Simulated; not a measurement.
# Fe3O6, PBE: a self-consistent calculation at fixed positions

Program: an electronic-structure code (development build), plane waves with its own PAW datasets. The cell is a slab in vacuum. It was generated, and needn't be a real material.

## Input

Lengths are in Å, energies in eV and positions fractional. Keys for the starting density, mixing and convergence are left out.

```yaml
crystal:
  lattice:
    - [3.308465, 0.0, 0.0]
    - [1.709663, 2.877738, 0.0]
    - [0.0, 0.0, 22.984779]
  atoms:
    - { symbol: Fe, position: [0.021867, 0.018897, 0.013907], spin: 4.0 }
    - { symbol: Fe, position: [0.365076, 0.361742, 0.129773], spin: 4.0 }
    - { symbol: Fe, position: [0.745987, 0.657014, 0.245935], spin: 4.0 }
    - { symbol: O, position: [0.384501, 0.363895, 0.043757] }
    - { symbol: O, position: [0.754961, 0.651137, 0.159284] }
    - { symbol: O, position: [0.083799, 0.961608, 0.273166] }
    - { symbol: O, position: [0.051543, 0.043614, 0.100816] }
    - { symbol: O, position: [0.418619, 0.305009, 0.216114] }
    - { symbol: O, position: [0.76095, 0.616039, 0.332425] }
kpoints:
  mp_grid: { grid: [6, 6, 1], shift: [0.0, 0.5, 0.0] }
magnetization:
  spin_polarized: true
scf:
  occupations: { method: fermi_dirac }
hamiltonian:
  pseudopotentials: { kind: paw }
  xc: pbe
basis:
  ecutwfc: 420
```

## Result

- Free energy: -16833.9621 eV per cell, -1870.4402 eV per atom (its zero depends on the PAW datasets)
- Energy extrapolated to zero smearing: -16833.8538 eV per cell
- Valence electrons: 84
- k-points at the start of the run: 18
- Spin: collinear
- Total spin moment of the cell: about 6.1 μB

Electrons near each atom are the smooth valence density's integral over a sphere (radii in Å: Fe 1.40, O 0.95). The spheres may overlap, only waves up to 11 Å⁻¹ are summed, and the values aren't ionic charges. The spin moments are the program's own, from other spheres that don't overlap.

| Atom | Electrons | Spin moment, μB |
|---|---|---|
| Fe 1 | 15.53 | 3.15 |
| Fe 2 | 16.58 | 0.09 |
| Fe 3 | 16.47 | 0.37 |
| O 4 | 5.67 | 0.25 |
| O 5 | 5.63 | 0.00 |
| O 6 | 5.49 | 0.22 |
| O 7 | 5.64 | 0.10 |
| O 8 | 5.60 | 0.01 |
| O 9 | 5.18 | 1.20 |

Long-wave Fourier components of the smooth valence density, as its integral over the cell times exp(-iG·r), in electrons:

| h k l | d, Å | Re | Im |
|---|---|---|---|
| 0 0 1 | 22.985 | 38.3 | -56.0 |
| 0 0 2 | 11.492 | -10.8 | -28.7 |
| 0 0 3 | 7.662 | 2.87 | 0.76 |
| 0 0 4 | 5.746 | 13.3 | -9.35 |
| 0 0 5 | 4.597 | 1.62 | -10.3 |
| 0 0 6 | 3.831 | 1.44 | 2.74 |
| 0 0 7 | 3.284 | 15.3 | 7.05 |
| 1 1 0 | 2.892 | 0.37 | 1.47 |
| 0 1 0 | 2.878 | -3.84 | -1.72 |
| 0 0 8 | 2.873 | 27.2 | -7.43 |
| 1 1 1 | 2.869 | 10.4 | 17.3 |
| 1 1 -1 | 2.869 | 11.3 | -1.40 |
| 0 1 1 | 2.855 | 9.47 | -0.68 |
| 0 1 -1 | 2.855 | 1.96 | -22.0 |

This state isn't known to be the ground state.
